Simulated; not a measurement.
# Ag4O4Rb4, r2SCAN: a self-consistent calculation at fixed positions

Program: an electronic-structure code (development build), plane waves with its own PAW datasets. The cell is strained, with displaced atoms. It was generated, and needn't be a real material. It carries a charge of +2 e.

## Input

Lengths are in Å, energies in eV and positions fractional. Keys for the starting density, mixing and convergence are left out.

```yaml
crystal:
  lattice:
    - [-0.14432, 0.024443, 5.606976]
    - [4.829587, -5.467635, 2.654295]
    - [4.827452, 5.32118, -2.909464]
  atoms:
    - { symbol: Ag, position: [0.147319, 0.022959, 0.287238] }
    - { symbol: Ag, position: [0.153897, 0.701646, 0.006695] }
    - { symbol: Ag, position: [0.837122, 0.995375, 0.688051] }
    - { symbol: Ag, position: [0.853601, 0.285904, 0.989516] }
    - { symbol: O, position: [0.999227, 0.288541, 0.295679] }
    - { symbol: O, position: [0.301372, 0.693205, 0.285902] }
    - { symbol: O, position: [0.999186, 0.714246, 0.699401] }
    - { symbol: O, position: [0.722581, 0.286169, 0.732665] }
    - { symbol: Rb, position: [0.186709, 0.313535, 0.688802] }
    - { symbol: Rb, position: [0.488059, 0.315801, 0.301851] }
    - { symbol: Rb, position: [0.804477, 0.689563, 0.298364] }
    - { symbol: Rb, position: [0.510259, 0.667731, 0.683938] }
kpoints:
  mp_grid: { grid: [4, 3, 3], shift: [0.5, 0.0, 0.0] }
magnetization:
  spin_polarized: false
scf:
  occupations: { method: fermi_dirac }
  lower_state_search: "off"
hamiltonian:
  pseudopotentials: { kind: paw }
  xc: r2scan
total_charge: 2
basis:
  ecutwfc: 500
```

## Result

- Free energy: -45811.8467 eV per cell, -3817.6539 eV per atom (its zero depends on the PAW datasets)
- Energy extrapolated to zero smearing: -45811.6856 eV per cell
- Valence electrons: 134
- k-points at the start of the run: 18
- Spin: not polarised

Electrons near each atom are the smooth valence density's integral over a sphere (radii in Å: Ag 1.40, O 0.95, Rb 1.40). The spheres may overlap, only waves up to 11 Å⁻¹ are summed, and the values aren't ionic charges.

| Atom | Electrons |
|---|---|
| Ag 1 | 18.03 |
| Ag 2 | 18.02 |
| Ag 3 | 17.98 |
| Ag 4 | 18.30 |
| O 5 | 5.55 |
| O 6 | 5.49 |
| O 7 | 5.49 |
| O 8 | 5.63 |
| Rb 9 | 7.46 |
| Rb 10 | 7.46 |
| Rb 11 | 7.46 |
| Rb 12 | 7.46 |

Long-wave Fourier components of the smooth valence density, as the integral over the cell of the density times exp(-iG·r), in electrons:

| h k l | d, Å | Re | Im |
|---|---|---|---|
| 0 1 0 | 7.300 | 6.93 | -2.80 |
| 0 0 1 | 7.097 | 8.11 | -0.83 |
| 0 1 -1 | 5.405 | -12.9 | -0.20 |
| 1 0 0 | 4.988 | 37.1 | 0.72 |
| 1 1 -1 | 4.958 | 41.0 | -2.37 |
| 1 0 -1 | 4.957 | 40.3 | -1.50 |
| 0 1 1 | 4.822 | -13.3 | -1.00 |
| 1 1 0 | 4.738 | 36.0 | 0.13 |
| 1 -1 0 | 3.692 | -6.63 | 4.78 |
| 0 2 0 | 3.650 | -27.4 | -6.58 |
| 1 1 -2 | 3.615 | -11.5 | 2.61 |
| 1 2 -1 | 3.577 | -3.60 | -4.98 |
| 1 -1 -1 | 3.575 | -12.0 | 2.06 |
| 1 0 1 | 3.549 | -12.7 | -1.78 |

This state isn't known to be the ground state.
